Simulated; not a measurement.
# Rh3V, r2SCAN with spin-orbit coupling: a self-consistent calculation at fixed positions

Program: an electronic-structure code (development build), plane waves with its own PAW datasets. The cell is a known structure type with other elements put in, then strained and with its atoms displaced. It was generated, and needn't be a real material.

## Input

Lengths are in Å, energies in eV and positions fractional. Keys for the starting density, mixing and convergence are left out.

```yaml
crystal:
  lattice:
    - [3.832048, -0.01852, -0.047543]
    - [-0.01852, 3.833461, -0.023734]
    - [-0.047543, -0.023734, 3.871097]
  atoms:
    - { symbol: Rh, position: [0.005031, 0.497769, 0.489627] }
    - { symbol: Rh, position: [0.511791, 0.995102, 0.505378] }
    - { symbol: Rh, position: [0.490948, 0.492913, 0.99447] }
    - { symbol: V, position: [0.994964, 0.998668, 0.987072] }
kpoints:
  mp_grid: { grid: [5, 5, 5], shift: [0.0, 0.5, 0.0] }
magnetization:
  noncollinear: true
  spin_orbit: true
scf:
  occupations: { method: fermi_dirac }
hamiltonian:
  pseudopotentials: { kind: paw_fr }
  xc: r2scan
basis:
  ecutwfc: 500
```

## Result

- Free energy: -22142.9091 eV per cell, -5535.7273 eV per atom (its zero depends on the PAW datasets)
- Energy extrapolated to zero smearing: -22142.8668 eV per cell
- Valence electrons: 64
- k-points at the start of the run: 63
- Spin: spinor wavefunctions, with every site's spin moment under 0.01 μB

Electrons near each atom are the smooth valence density's integral over a sphere (radii in Å: Rh 1.40, V 1.40). The spheres may overlap, only waves up to 11 Å⁻¹ are summed, and the values aren't ionic charges.

| Atom | Electrons |
|---|---|
| Rh 1 | 16.41 |
| Rh 2 | 16.41 |
| Rh 3 | 16.41 |
| V 4 | 12.19 |

Long-wave Fourier components of the smooth valence density, as the integral over the cell of the density times exp(-iG·r), in electrons:

| h k l | d, Å | Re | Im |
|---|---|---|---|
| 0 0 1 | 3.870 | -3.05 | 0.84 |
| 0 1 0 | 3.833 | -3.02 | -0.27 |
| 1 0 0 | 3.831 | -2.98 | 0.13 |
| 1 0 -1 | 2.757 | -2.15 | -0.05 |
| 0 1 -1 | 2.740 | -2.17 | -1.81 |
| 1 -1 0 | 2.723 | -2.08 | 1.78 |
| 0 1 1 | 2.707 | -2.15 | 0.72 |
| 1 1 0 | 2.696 | -2.16 | 1.89 |
| 1 0 1 | 2.689 | -2.16 | -1.40 |
| 1 1 -1 | 2.240 | 29.7 | -0.46 |
| 1 -1 -1 | 2.236 | 29.6 | -1.95 |
| 1 -1 1 | 2.218 | 29.2 | 0.11 |
| 1 1 1 | 2.186 | 28.7 | 1.55 |
| 0 0 2 | 1.935 | 24.1 | 1.70 |

This state isn't known to be the ground state.
